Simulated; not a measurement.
# Si2Cl2Er, PBE: a self-consistent calculation at fixed positions

Program: an electronic-structure code (development build), plane waves with its own PAW datasets. The cell is a known structure type with other elements put in, at an estimated volume. It was generated, and needn't be a real material.

## Input

Lengths are in Å, energies in eV and positions fractional. Keys for the starting density, mixing and convergence are left out.

```yaml
crystal:
  lattice:
    - [0.0, 4.362674, 0.0]
    - [4.362674, 0.0, 0.0]
    - [2.181337, 2.181337, -5.316806]
  atoms:
    - { symbol: Si, position: [0.378, 0.378, 0.244] }
    - { symbol: Si, position: [0.622, 0.622, 0.756] }
    - { symbol: Cl, position: [0.75, 0.25, 0.5] }
    - { symbol: Cl, position: [0.25, 0.75, 0.5] }
    - { symbol: Er, position: [0.0, 0.0, 0.0] }
kpoints:
  mp_grid: { grid: [5, 5, 4], shift: [0.0, 0.0, 0.5] }
magnetization:
  spin_polarized: false
scf:
  occupations: { method: gaussian, width: 0.1404 }
  lower_state_search: "off"
hamiltonian:
  pseudopotentials: { kind: paw }
  xc: pbe
basis:
  ecutwfc: 420
```

## Result

- Free energy: -15515.9838 eV per cell, -3103.1968 eV per atom (its zero depends on the PAW datasets)
- Energy extrapolated to zero smearing: -15515.8457 eV per cell
- Valence electrons: 44
- k-points at the start of the run: 30
- Spin: not polarised

Electrons near each atom are the smooth valence density's integral over a sphere (radii in Å: Si 1.40, Cl 1.28, Er 1.40). The spheres may overlap, only waves up to 11 Å⁻¹ are summed, and the values aren't ionic charges.

| Atom | Electrons |
|---|---|
| Si 1 | 3.09 |
| Si 2 | 3.09 |
| Cl 3 | 6.29 |
| Cl 4 | 6.29 |
| Er 5 | 19.90 |

Long-wave Fourier components of the smooth valence density, as its integral over the cell times exp(-iG·r), in electrons:

| h k l | d, Å | Re | Im |
|---|---|---|---|
| 0 0 1 | 5.317 | 8.02 | 0.00 |
| 0 1 0 | 4.036 | 14.1 | 0.00 |
| 0 1 1 | 4.036 | 14.1 | 0.00 |
| 1 0 0 | 4.036 | 14.1 | 0.00 |
| 1 0 1 | 4.036 | 14.1 | 0.00 |
| 1 1 1 | 3.085 | 9.70 | 0.00 |
| 1 -1 0 | 3.085 | 9.69 | 0.00 |
| 0 1 2 | 2.751 | 14.7 | 0.00 |
| 0 1 -1 | 2.751 | 14.7 | 0.00 |
| 1 0 2 | 2.751 | 14.7 | 0.00 |
| 1 0 -1 | 2.751 | 14.7 | 0.00 |
| 1 1 0 | 2.668 | 19.4 | 0.00 |
| 1 1 2 | 2.668 | 19.3 | 0.00 |
| 1 -1 1 | 2.668 | 19.3 | 0.00 |

This state isn't known to be the ground state.
